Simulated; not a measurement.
# Sn2Lu2Ag2, PBE: a self-consistent calculation at fixed positions

Program: an electronic-structure code (development build), plane waves with its own PAW datasets. The cell is strained, with displaced atoms. It was generated, and needn't be a real material.

## Input

Lengths are in Å, energies in eV and positions fractional. Keys for the starting density, mixing and convergence are left out.

```yaml
crystal:
  lattice:
    - [4.708904, 0.013761, -0.000828]
    - [-2.342535, 4.071088, 0.000164]
    - [-0.001293, -0.00045, 7.34462]
  atoms:
    - { symbol: Sn, position: [0.342648, 0.666985, 0.257618] }
    - { symbol: Sn, position: [0.680008, 0.337407, 0.781791] }
    - { symbol: Lu, position: [0.999658, 0.990426, 0.987371] }
    - { symbol: Lu, position: [0.962155, 0.994135, 0.5065] }
    - { symbol: Ag, position: [0.331783, 0.645838, 0.695333] }
    - { symbol: Ag, position: [0.699154, 0.353715, 0.172931] }
kpoints:
  mp_grid: { grid: [5, 5, 3], shift: [0.0, 0.5, 0.0] }
magnetization:
  spin_polarized: false
scf:
  occupations: { method: fermi_dirac }
  lower_state_search: "off"
hamiltonian:
  pseudopotentials: { kind: paw }
  xc: pbe
basis:
  ecutwfc: 420
```

## Result

- Free energy: -56697.1071 eV per cell, -9449.5178 eV per atom (its zero depends on the PAW datasets)
- Energy extrapolated to zero smearing: -56697.0833 eV per cell
- Valence electrons: 116
- k-points at the start of the run: 38
- Spin: not polarised

Electrons near each atom are the smooth valence density's integral over a sphere (radii in Å: Sn 1.40, Lu 1.40, Ag 1.40). The spheres may overlap, only waves up to 11 Å⁻¹ are summed, and the values aren't ionic charges.

| Atom | Electrons |
|---|---|
| Sn 1 | 12.35 |
| Sn 2 | 12.42 |
| Lu 3 | 22.82 |
| Lu 4 | 22.76 |
| Ag 5 | 18.18 |
| Ag 6 | 18.21 |

Long-wave Fourier components of the smooth valence density, as the integral over the cell of the density times exp(-iG·r), in electrons:

| h k l | d, Å | Re | Im |
|---|---|---|---|
| 0 0 1 | 7.345 | 4.12 | 3.52 |
| 1 0 0 | 4.088 | 17.1 | 6.64 |
| 0 1 0 | 4.078 | 10.9 | 2.06 |
| 1 -1 0 | 4.068 | 14.7 | 4.85 |
| 0 0 2 | 3.672 | 0.20 | -14.8 |
| 1 0 -1 | 3.573 | -6.83 | 7.21 |
| 1 0 1 | 3.572 | 7.37 | 8.95 |
| 0 1 -1 | 3.565 | 2.74 | -12.2 |
| 0 1 1 | 3.565 | -6.50 | -8.92 |
| 1 -1 -1 | 3.559 | 4.22 | -19.8 |
| 1 -1 1 | 3.558 | -8.90 | -13.3 |
| 1 0 -2 | 2.732 | 44.1 | -0.88 |
| 1 0 2 | 2.732 | 46.1 | 11.7 |
| 0 1 -2 | 2.729 | 48.8 | -10.6 |

This state isn't known to be the ground state.
